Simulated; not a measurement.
# Ga2O4Cu2, r2SCAN +U: a self-consistent calculation at fixed positions

Program: an electronic-structure code (development build), plane waves with its own PAW datasets. The cell matches entry 1537363 of the Crystallography Open Database, at 1.034 times its volume per atom.

## Input

Lengths are in Å, energies in eV and positions fractional. Keys for the starting density, mixing and convergence are left out.

```yaml
crystal:
  lattice:
    - [11.28794515, 1.37876075, 2.62078599]
    - [5.25552561, 2.96133558, 0.0]
    - [0.77689394, -1.37876075, -2.62078599]
  atoms:
    - { symbol: Ga, position: [0.0, 0.5, 0.5], spin: 0.0 }
    - { symbol: Ga, position: [0.5, 0.5, 0.0], spin: 0.0 }
    - { symbol: O, position: [0.11, 0.11, 0.0], spin: 0.0 }
    - { symbol: O, position: [0.61, 0.11, 0.5], spin: 0.0 }
    - { symbol: O, position: [0.39, 0.89, 0.5], spin: 0.0 }
    - { symbol: O, position: [0.89, 0.89, 0.0], spin: 0.0 }
    - { symbol: Cu, position: [0.0, 0.0, 0.0], spin: 1.0 }
    - { symbol: Cu, position: [0.5, 0.0, 0.5], spin: -1.0 }
kpoints:
  mp_grid: { grid: [4, 7, 6], shift: [0.5, 0.5, 0.0] }
magnetization:
  spin_polarized: true
scf:
  occupations: { method: fermi_dirac, width: 0.0293 }
hamiltonian:
  pseudopotentials: { kind: paw }
  xc: r2scan
  hubbard:
    projectors: all-electron-ortho-atomic
    sites: [{ species: Cu, l: d, u: 7.13, j: 0.5 }]
total_charge: -2
basis:
  ecutwfc: 500
```

## Result

- Free energy: -23093.2644 eV per cell, -2886.6581 eV per atom (its zero depends on the PAW datasets)
- Energy extrapolated to zero smearing: -23093.2603 eV per cell
- Valence electrons: 90
- k-points at the start of the run: 56
- Spin: collinear
- Total spin moment of the cell: about -0.3 μB

Electrons near each atom are the smooth valence density's integral over a sphere (radii in Å: Ga 1.40, O 0.95, Cu 1.40). The spheres may overlap, only waves up to 11 Å⁻¹ are summed, and the values aren't ionic charges. The spin moments are the program's own, from other spheres that don't overlap.

| Atom | Electrons | Spin moment, μB |
|---|---|---|
| Ga 1 | 12.85 | 0.00 |
| Ga 2 | 12.85 | 0.00 |
| O 3 | 5.86 | -0.02 |
| O 4 | 5.86 | -0.02 |
| O 5 | 5.86 | -0.02 |
| O 6 | 5.86 | -0.02 |
| Cu 7 | 19.02 | -0.03 |
| Cu 8 | 19.02 | -0.03 |

Long-wave Fourier components of the smooth valence density, as its integral over the cell times exp(-iG·r), in electrons:

| h k l | d, Å | Re | Im |
|---|---|---|---|
| 2 1 0 | 5.768 | 1.65 | 0.00 |
| 4 2 0 | 2.884 | 37.3 | 0.00 |
| 0 1 0 | 2.621 | 23.3 | 0.00 |
| 1 0 -1 | 2.621 | 23.3 | 0.00 |
| 1 0 1 | 2.621 | 23.3 | 0.00 |
| 2 0 0 | 2.535 | 46.2 | 0.00 |
| 1 1 1 | 2.535 | 46.2 | 0.00 |
| 1 1 -1 | 2.535 | 46.2 | 0.00 |
| 3 1 1 | 2.260 | 27.1 | 0.00 |
| 3 1 -1 | 2.260 | 27.1 | 0.00 |
| 2 2 0 | 2.260 | 27.1 | 0.00 |
| 4 1 0 | 2.105 | -3.14 | 0.00 |
| 3 2 -1 | 2.105 | -3.14 | 0.00 |
| 3 2 1 | 2.105 | -3.14 | 0.00 |

This state isn't known to be the ground state.
